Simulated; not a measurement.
# Si6Re3, r2SCAN: a self-consistent calculation at fixed positions

Program: an electronic-structure code (development build), plane waves with its own PAW datasets. The cell is a slab in vacuum. It was generated, and needn't be a real material.

## Input

Lengths are in Å, energies in eV and positions fractional. Keys for the starting density, mixing and convergence are left out.

```yaml
crystal:
  lattice:
    - [3.165194, 0.0, 0.0]
    - [1.692797, -4.097913, 0.0]
    - [0.0, 0.0, 19.662509]
  atoms:
    - { symbol: Si, position: [0.297758, 0.350773, 0.02639] }
    - { symbol: Si, position: [0.216868, 0.655472, 0.177148] }
    - { symbol: Si, position: [0.98564, 0.013598, 0.315276] }
    - { symbol: Si, position: [0.574972, 0.819596, 0.07661] }
    - { symbol: Si, position: [0.460722, 0.138944, 0.222105] }
    - { symbol: Si, position: [0.290855, 0.472633, 0.361341] }
    - { symbol: Re, position: [0.883647, 0.253133, 0.120043] }
    - { symbol: Re, position: [0.713856, 0.511561, 0.264671] }
    - { symbol: Re, position: [0.494382, 0.878293, 0.416056] }
kpoints:
  mp_grid: { grid: [6, 5, 1], shift: [0.5, 0.5, 0.0] }
magnetization:
  spin_polarized: false
scf:
  occupations: { method: fermi_dirac }
  lower_state_search: "off"
hamiltonian:
  pseudopotentials: { kind: paw }
  xc: r2scan
basis:
  ecutwfc: 500
```

## Result

- Free energy: -36471.3385 eV per cell, -4052.3709 eV per atom (its zero depends on the PAW datasets)
- Energy extrapolated to zero smearing: -36471.2667 eV per cell
- Valence electrons: 69
- k-points at the start of the run: 15
- Spin: not polarised

Electrons near each atom are the smooth valence density's integral over a sphere (radii in Å: Si 1.40, Re 1.40). The spheres may overlap, only waves up to 11 Å⁻¹ are summed, and the values aren't ionic charges.

| Atom | Electrons |
|---|---|
| Si 1 | 3.49 |
| Si 2 | 4.30 |
| Si 3 | 4.20 |
| Si 4 | 3.77 |
| Si 5 | 4.40 |
| Si 6 | 3.99 |
| Re 7 | 14.21 |
| Re 8 | 14.56 |
| Re 9 | 13.54 |

Long-wave Fourier components of the smooth valence density, as the integral over the cell of the density times exp(-iG·r), in electrons:

| h k l | d, Å | Re | Im |
|---|---|---|---|
| 0 0 1 | 19.663 | 2.28 | -48.5 |
| 0 0 2 | 9.831 | -9.14 | -1.16 |
| 0 0 3 | 6.554 | -0.48 | -12.3 |
| 0 0 4 | 4.916 | -7.07 | 1.27 |
| 0 1 0 | 4.098 | -3.35 | -2.83 |
| 0 1 1 | 4.012 | -8.67 | -7.20 |
| 0 1 -1 | 4.012 | -3.18 | -19.3 |
| 0 0 5 | 3.933 | -2.06 | -8.08 |
| 0 1 2 | 3.783 | -2.81 | 6.65 |
| 0 1 -2 | 3.783 | 26.1 | -2.22 |
| 0 1 3 | 3.475 | -2.42 | -9.60 |
| 0 1 -3 | 3.475 | -2.52 | 18.7 |
| 0 0 6 | 3.277 | -16.9 | 9.71 |
| 0 1 4 | 3.148 | -16.4 | 11.5 |

This state isn't known to be the ground state.
